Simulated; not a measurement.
# P2Sr3O8, r2SCAN: a self-consistent calculation at fixed positions

Program: an electronic-structure code (development build), plane waves with its own PAW datasets. The cell is disordered. It was generated, and needn't be a real material.

## Input

Lengths are in Å, energies in eV and positions fractional. Keys for the starting density, mixing and convergence are left out.

```yaml
crystal:
  lattice:
    - [5.575149, -0.639215, -0.316118]
    - [-0.213857, 6.004927, 0.314033]
    - [-0.536453, 0.056831, 5.683586]
  atoms:
    - { symbol: P, position: [0.349282, 0.527133, 0.339695] }
    - { symbol: P, position: [0.719886, 0.782981, 0.595888] }
    - { symbol: Sr, position: [0.612756, 0.158966, 0.308841] }
    - { symbol: O, position: [0.073364, 0.299608, 0.439485] }
    - { symbol: O, position: [0.682151, 0.876724, 0.981328] }
    - { symbol: O, position: [0.391279, 0.656549, 0.699867] }
    - { symbol: O, position: [0.451633, 0.458256, 0.991894] }
    - { symbol: O, position: [0.671651, 0.688957, 0.255934] }
    - { symbol: O, position: [0.381531, 0.737637, 0.993049] }
    - { symbol: O, position: [0.071858, 0.69181, 0.400732] }
    - { symbol: O, position: [0.307737, 0.891579, 0.522007] }
    - { symbol: Sr, position: [0.932874, 0.538256, 0.979227] }
    - { symbol: Sr, position: [0.148758, 0.079858, 0.845433] }
kpoints:
  mp_grid: { grid: [4, 3, 3], shift: [0.5, 0.5, 0.5] }
magnetization:
  spin_polarized: false
scf:
  occupations: { method: fermi_dirac, width: 0.0532 }
  lower_state_search: "off"
hamiltonian:
  pseudopotentials: { kind: paw }
  xc: r2scan
basis:
  ecutwfc: 500
```

## Result

- Free energy: -16712.9547 eV per cell, -1285.6119 eV per atom (its zero depends on the PAW datasets)
- Energy extrapolated to zero smearing: -16712.9153 eV per cell
- Valence electrons: 88
- k-points at the start of the run: 18
- Spin: not polarised

Electrons near each atom are the smooth valence density's integral over a sphere (radii in Å: P 1.39, Sr 1.40, O 0.95). The spheres may overlap, only waves up to 11 Å⁻¹ are summed, and the values aren't ionic charges.

| Atom | Electrons |
|---|---|
| P 1 | 4.61 |
| P 2 | 4.53 |
| Sr 3 | 8.10 |
| O 4 | 5.56 |
| O 5 | 5.48 |
| O 6 | 5.45 |
| O 7 | 5.53 |
| O 8 | 5.56 |
| O 9 | 5.51 |
| O 10 | 5.45 |
| O 11 | 5.47 |
| Sr 12 | 8.13 |
| Sr 13 | 8.04 |

Long-wave Fourier components of the smooth valence density, as the integral over the cell of the density times exp(-iG·r), in electrons:

| h k l | d, Å | Re | Im |
|---|---|---|---|
| 0 1 0 | 5.942 | -5.82 | 17.1 |
| 0 0 1 | 5.639 | 3.49 | -4.54 |
| 1 0 0 | 5.499 | -7.50 | -6.26 |
| 1 -1 0 | 4.361 | -0.22 | 9.02 |
| 1 0 -1 | 4.251 | -15.0 | 3.45 |
| 0 1 1 | 4.182 | -8.28 | 7.61 |
| 0 1 -1 | 4.004 | -1.79 | -1.98 |
| 1 1 0 | 3.774 | -2.07 | -6.45 |
| 1 -1 -1 | 3.720 | 10.2 | -4.22 |
| 1 0 1 | 3.683 | 3.91 | 8.22 |
| 1 1 -1 | 3.243 | -10.2 | -5.63 |
| 1 -1 1 | 3.231 | 5.32 | 6.36 |
| 1 1 1 | 3.039 | 8.25 | 4.48 |
| 0 2 0 | 2.971 | -6.09 | -6.98 |

This state isn't known to be the ground state.
